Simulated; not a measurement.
# O4PrClBi2, r2SCAN: a self-consistent calculation at fixed positions

Program: an electronic-structure code (development build), plane waves with its own PAW datasets. The cell matches entry 1526486 of the Crystallography Open Database, at 1.007 times its volume per atom.

## Input

Lengths are in Å, energies in eV and positions fractional. Keys for the starting density, mixing and convergence are left out.

```yaml
crystal:
  lattice:
    - [3.92797382, 0.0, 0.0]
    - [0.0, 3.92797382, 0.0]
    - [0.0, 0.0, 9.02399457]
  atoms:
    - { symbol: O, position: [0.5, 0.0, 0.839] }
    - { symbol: O, position: [0.0, 0.5, 0.839] }
    - { symbol: O, position: [0.5, 0.0, 0.161] }
    - { symbol: O, position: [0.0, 0.5, 0.161] }
    - { symbol: Pr, position: [0.0, 0.0, 0.0] }
    - { symbol: Cl, position: [0.0, 0.0, 0.5] }
    - { symbol: Bi, position: [0.5, 0.5, 0.7151] }
    - { symbol: Bi, position: [0.5, 0.5, 0.2849] }
kpoints:
  mp_grid: { grid: [5, 5, 2], shift: [0.5, 0.5, 0.0] }
magnetization:
  spin_polarized: false
scf:
  occupations: { method: cold, width: 0.2528 }
hamiltonian:
  pseudopotentials: { kind: paw }
  xc: r2scan
basis:
  ecutwfc: 500
```

## Result

- Free energy: -35134.1401 eV per cell, -4391.7675 eV per atom (its zero depends on the PAW datasets)
- Energy extrapolated to zero smearing: -35134.0757 eV per cell
- Valence electrons: 74
- k-points at the start of the run: 26 (the crystal's symmetry wasn't imposed)
- Spin: not polarised

Electrons near each atom are the smooth valence density's integral over a sphere (radii in Å: O 0.95, Pr 1.40, Cl 1.28, Bi 1.40). The spheres may overlap, only waves up to 11 Å⁻¹ are summed, and the values aren't ionic charges.

| Atom | Electrons |
|---|---|
| O 1 | 5.71 |
| O 2 | 5.71 |
| O 3 | 5.71 |
| O 4 | 5.71 |
| Pr 5 | 10.37 |
| Cl 6 | 6.20 |
| Bi 7 | 12.66 |
| Bi 8 | 12.66 |

Long-wave Fourier components of the smooth valence density, as its integral over the cell times exp(-iG·r), in electrons:

| h k l | d, Å | Re | Im |
|---|---|---|---|
| 0 0 1 | 9.024 | 11.5 | 0.00 |
| 0 0 2 | 4.512 | -15.1 | 0.00 |
| 0 1 0 | 3.928 | -7.25 | 0.00 |
| 1 0 0 | 3.928 | -7.26 | 0.00 |
| 0 1 1 | 3.602 | 6.74 | 0.00 |
| 0 1 -1 | 3.602 | 6.74 | 0.00 |
| 1 0 1 | 3.602 | 6.74 | 0.00 |
| 1 0 -1 | 3.602 | 6.74 | 0.00 |
| 0 0 3 | 3.008 | -6.45 | 0.00 |
| 0 1 2 | 2.963 | 22.9 | 0.00 |
| 0 1 -2 | 2.963 | 22.9 | 0.00 |
| 1 0 2 | 2.963 | 22.9 | 0.00 |
| 1 0 -2 | 2.963 | 22.9 | 0.00 |
| 1 1 0 | 2.777 | 5.30 | 0.00 |

This state isn't known to be the ground state.
